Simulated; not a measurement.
# O3CoNd, a composed functional +U: a self-consistent calculation at fixed positions

Program: an electronic-structure code (development build), plane waves with its own PAW datasets. The cell is strained, with displaced atoms. It was generated, and needn't be a real material.

## Input

Lengths are in Å, energies in eV and positions fractional. Keys for the starting density, mixing and convergence are left out.

```yaml
crystal:
  lattice:
    - [3.801948, 0.035534, -0.020836]
    - [0.035534, 3.833692, -0.016394]
    - [-0.020836, -0.016394, 3.860791]
  atoms:
    - { symbol: O, position: [0.499839, 0.497596, 0.995195] }
    - { symbol: O, position: [0.010582, 0.505331, 0.511271] }
    - { symbol: O, position: [0.512147, 0.997453, 0.493908] }
    - { symbol: Co, position: [0.491307, 0.484899, 0.503305] }
    - { symbol: Nd, position: [0.016277, 0.001121, 0.987551] }
kpoints:
  mp_grid: { grid: [5, 5, 5], shift: [0.0, 0.5, 0.5] }
magnetization:
  spin_polarized: false
scf:
  occupations: { method: fermi_dirac }
hamiltonian:
  pseudopotentials: { kind: paw }
  xc: { exchange: r2scan, correlation: pbe }
  hubbard:
    projectors: all-electron-ortho-atomic
    sites:
      - { species: Co, l: d, u_eff: 6.76 }
      - { species: Nd, l: f, u_eff: 5.29 }
basis:
  ecutwfc: 500
```

## Result

- Free energy: -14177.6181 eV per cell, -2835.5236 eV per atom (its zero depends on the PAW datasets)
- Energy extrapolated to zero smearing: -14177.5533 eV per cell
- Valence electrons: 49
- k-points at the start of the run: 63
- Spin: not polarised

Electrons near each atom are the smooth valence density's integral over a sphere (radii in Å: O 0.95, Co 1.39, Nd 1.40). The spheres may overlap, only waves up to 11 Å⁻¹ are summed, and the values aren't ionic charges.

| Atom | Electrons |
|---|---|
| O 1 | 5.76 |
| O 2 | 5.78 |
| O 3 | 5.77 |
| Co 4 | 17.75 |
| Nd 5 | 11.25 |

Eigenvalues of the Hubbard occupation matrices (for one spin):

- Co 4 3d: 0.27 0.28 1.00 1.00 1.00
- Nd 5 4f: 0.01 0.01 0.01 0.02 0.02 0.54 0.99

Long-wave Fourier components of the smooth valence density, as the integral over the cell of the density times exp(-iG·r), in electrons:

| h k l | d, Å | Re | Im |
|---|---|---|---|
| 0 0 1 | 3.861 | -10.5 | 1.27 |
| 0 1 0 | 3.833 | -10.4 | -1.18 |
| 1 0 0 | 3.801 | -10.5 | -1.56 |
| 0 1 -1 | 2.732 | 13.1 | 1.20 |
| 1 1 0 | 2.724 | 13.0 | 1.90 |
| 1 0 -1 | 2.723 | 13.0 | -0.51 |
| 0 1 1 | 2.709 | 13.0 | 0.41 |
| 1 0 1 | 2.694 | 13.1 | 0.56 |
| 1 -1 0 | 2.674 | 12.9 | -0.53 |
| 1 1 -1 | 2.240 | 4.32 | -3.06 |
| 1 1 1 | 2.212 | 4.10 | -1.98 |
| 1 -1 -1 | 2.200 | 3.91 | -0.95 |
| 1 -1 1 | 2.197 | 4.00 | 0.07 |
| 0 0 2 | 1.930 | 20.6 | 0.05 |

This state isn't known to be the ground state. Spin polarisation was switched off, and a magnetic state may lie much lower.
